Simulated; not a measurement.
# Ta2O9Ba3, PBE: a self-consistent calculation at fixed positions

Program: an electronic-structure code (development build), plane waves with its own PAW datasets. The cell is a crystal's, with a point defect. It was generated, and needn't be a real material.

## Input

Lengths are in Å, energies in eV and positions fractional. Keys for the starting density, mixing and convergence are left out.

```yaml
crystal:
  lattice:
    - [3.103929, 5.248012, 0.081394]
    - [-2.88712, 5.122837, -0.010734]
    - [0.115662, 0.051217, 7.392741]
  atoms:
    - { symbol: Ta, position: [0.346739, 0.341663, 0.163109] }
    - { symbol: Ta, position: [0.66678, 0.663902, 0.839305] }
    - { symbol: O, position: [0.192396, 0.631031, 0.325328] }
    - { symbol: O, position: [0.173038, 0.152415, 0.331654] }
    - { symbol: O, position: [0.656327, 0.163113, 0.341597] }
    - { symbol: O, position: [0.844347, 0.323611, 0.653757] }
    - { symbol: O, position: [0.330621, 0.83477, 0.672733] }
    - { symbol: O, position: [0.820637, 0.834085, 0.664589] }
    - { symbol: Ba, position: [0.025173, 0.977524, 0.991649] }
    - { symbol: O, position: [0.504242, 0.52372, 0.976722] }
    - { symbol: O, position: [0.006934, 0.501653, 0.99081] }
    - { symbol: O, position: [0.465142, 0.008967, 0.008654] }
    - { symbol: Ba, position: [0.339487, 0.316878, 0.663218] }
    - { symbol: Ba, position: [0.641704, 0.683083, 0.332438] }
kpoints:
  mp_grid: { grid: [4, 4, 3], shift: [0.0, 0.0, 0.5] }
magnetization:
  spin_polarized: false
scf:
  occupations: { method: fermi_dirac }
  lower_state_search: "off"
hamiltonian:
  pseudopotentials: { kind: paw }
  xc: pbe
basis:
  ecutwfc: 420
```

## Result

- Free energy: -42830.3362 eV per cell, -3059.3097 eV per atom (its zero depends on the PAW datasets)
- Energy extrapolated to zero smearing: -42830.1546 eV per cell
- Valence electrons: 110
- k-points at the start of the run: 26
- Spin: not polarised

Electrons near each atom are the smooth valence density's integral over a sphere (radii in Å: Ta 1.40, O 0.95, Ba 1.40). The spheres may overlap, only waves up to 11 Å⁻¹ are summed, and the values aren't ionic charges.

| Atom | Electrons |
|---|---|
| Ta 1 | 11.40 |
| Ta 2 | 11.44 |
| O 3 | 5.63 |
| O 4 | 5.44 |
| O 5 | 5.49 |
| O 6 | 5.43 |
| O 7 | 5.49 |
| O 8 | 5.49 |
| Ba 9 | 7.36 |
| O 10 | 5.78 |
| O 11 | 5.64 |
| O 12 | 5.71 |
| Ba 13 | 7.34 |
| Ba 14 | 7.34 |

Long-wave Fourier components of the smooth valence density, as its integral over the cell times exp(-iG·r), in electrons:

| h k l | d, Å | Re | Im |
|---|---|---|---|
| 0 0 1 | 7.390 | 11.1 | 0.89 |
| 1 0 0 | 5.279 | -12.7 | -3.14 |
| 1 1 0 | 5.182 | -9.28 | -1.52 |
| 0 1 0 | 5.092 | -9.00 | 1.09 |
| 1 0 1 | 4.365 | -16.5 | -0.19 |
| 1 1 1 | 4.268 | 10.0 | -1.51 |
| 0 1 -1 | 4.232 | 7.25 | 2.46 |
| 1 0 -1 | 4.229 | 9.71 | -4.07 |
| 1 1 -1 | 4.217 | -16.7 | -1.27 |
| 0 1 1 | 4.155 | -17.1 | 2.81 |
| 0 0 2 | 3.695 | -6.79 | 1.69 |
| 1 0 2 | 3.076 | -4.78 | -0.88 |
| 2 1 0 | 3.047 | 9.65 | -0.37 |
| 1 1 2 | 3.027 | 9.90 | -0.34 |

This state isn't known to be the ground state.
